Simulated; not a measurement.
# Lu8Si8Al4, r2SCAN: a self-consistent calculation at fixed positions

Program: an electronic-structure code (development build), plane waves with its own PAW datasets. The cell is disordered. It was generated, and needn't be a real material.

## Input

Lengths are in Å, energies in eV and positions fractional. Keys for the starting density, mixing and convergence are left out.

```yaml
crystal:
  lattice:
    - [7.186546, -0.112657, -0.059197]
    - [1.337886, 7.126602, -0.911167]
    - [-0.255438, 0.636175, 7.413692]
  atoms:
    - { symbol: Lu, position: [0.097752, 0.336628, 0.898954] }
    - { symbol: Lu, position: [0.388837, 0.177368, 0.614974] }
    - { symbol: Lu, position: [0.036999, 0.885275, 0.550453] }
    - { symbol: Lu, position: [0.45426, 0.877059, 0.900623] }
    - { symbol: Lu, position: [0.390608, 0.873989, 0.311903] }
    - { symbol: Lu, position: [0.454852, 0.443552, 0.326752] }
    - { symbol: Lu, position: [0.858517, 0.497665, 0.485912] }
    - { symbol: Lu, position: [0.067117, 0.660168, 0.180134] }
    - { symbol: Si, position: [0.579425, 0.140438, 0.12049] }
    - { symbol: Si, position: [0.65118, 0.599479, 0.094127] }
    - { symbol: Si, position: [0.055034, 0.981233, 0.903824] }
    - { symbol: Si, position: [0.908124, 0.106887, 0.154336] }
    - { symbol: Si, position: [0.834015, 0.798514, 0.905291] }
    - { symbol: Si, position: [0.171726, 0.679544, 0.836258] }
    - { symbol: Si, position: [0.739075, 0.09859, 0.770017] }
    - { symbol: Si, position: [0.748712, 0.888605, 0.245777] }
    - { symbol: Al, position: [0.664131, 0.846023, 0.588817] }
    - { symbol: Al, position: [0.181167, 0.220122, 0.249445] }
    - { symbol: Al, position: [0.746106, 0.154408, 0.427834] }
    - { symbol: Al, position: [0.481284, 0.497799, 0.838291] }
kpoints:
  mp_grid: { grid: [3, 3, 3], shift: [0.0, 0.0, 0.5] }
magnetization:
  spin_polarized: false
scf:
  occupations: { method: fermi_dirac }
  lower_state_search: "off"
hamiltonian:
  pseudopotentials: { kind: paw }
  xc: r2scan
basis:
  ecutwfc: 500
```

## Result

- Free energy: -125218.0922 eV per cell, -6260.9046 eV per atom (its zero depends on the PAW datasets)
- Energy extrapolated to zero smearing: -125217.8853 eV per cell
- Valence electrons: 244
- k-points at the start of the run: 14
- Spin: not polarised

Electrons near each atom are the smooth valence density's integral over a sphere (radii in Å: Lu 1.40, Si 1.40, Al 1.40). The spheres may overlap, only waves up to 11 Å⁻¹ are summed, and the values aren't ionic charges.

| Atom | Electrons |
|---|---|
| Lu 1 | 23.00 |
| Lu 2 | 23.09 |
| Lu 3 | 23.14 |
| Lu 4 | 23.27 |
| Lu 5 | 23.18 |
| Lu 6 | 23.13 |
| Lu 7 | 22.88 |
| Lu 8 | 23.20 |
| Si 9 | 3.70 |
| Si 10 | 3.51 |
| Si 11 | 4.05 |
| Si 12 | 3.91 |
| Si 13 | 3.80 |
| Si 14 | 3.82 |
| Si 15 | 3.58 |
| Si 16 | 4.07 |
| Al 17 | 2.56 |
| Al 18 | 2.32 |
| Al 19 | 2.69 |
| Al 20 | 2.18 |

Long-wave Fourier components of the smooth valence density, as its integral over the cell times exp(-iG·r), in electrons:

| h k l | d, Å | Re | Im |
|---|---|---|---|
| 0 0 1 | 7.432 | -23.0 | -15.7 |
| 0 1 0 | 7.197 | 1.95 | 20.2 |
| 1 0 0 | 7.080 | -1.64 | -39.5 |
| 1 1 0 | 5.530 | -28.2 | -4.65 |
| 0 1 -1 | 5.278 | -27.5 | -21.3 |
| 1 0 -1 | 5.222 | 2.27 | -21.2 |
| 0 1 1 | 5.069 | 30.4 | 34.0 |
| 1 0 1 | 5.035 | 2.69 | -1.77 |
| 1 -1 0 | 4.672 | -25.4 | -28.1 |
| 1 1 -1 | 4.569 | -31.7 | 20.5 |
| 1 1 1 | 4.316 | -5.97 | -37.7 |
| 1 -1 1 | 3.959 | -28.6 | 73.0 |
| 1 -1 -1 | 3.952 | -11.4 | 48.6 |
| 0 0 2 | 3.716 | 8.30 | 24.9 |

This state isn't known to be the ground state.
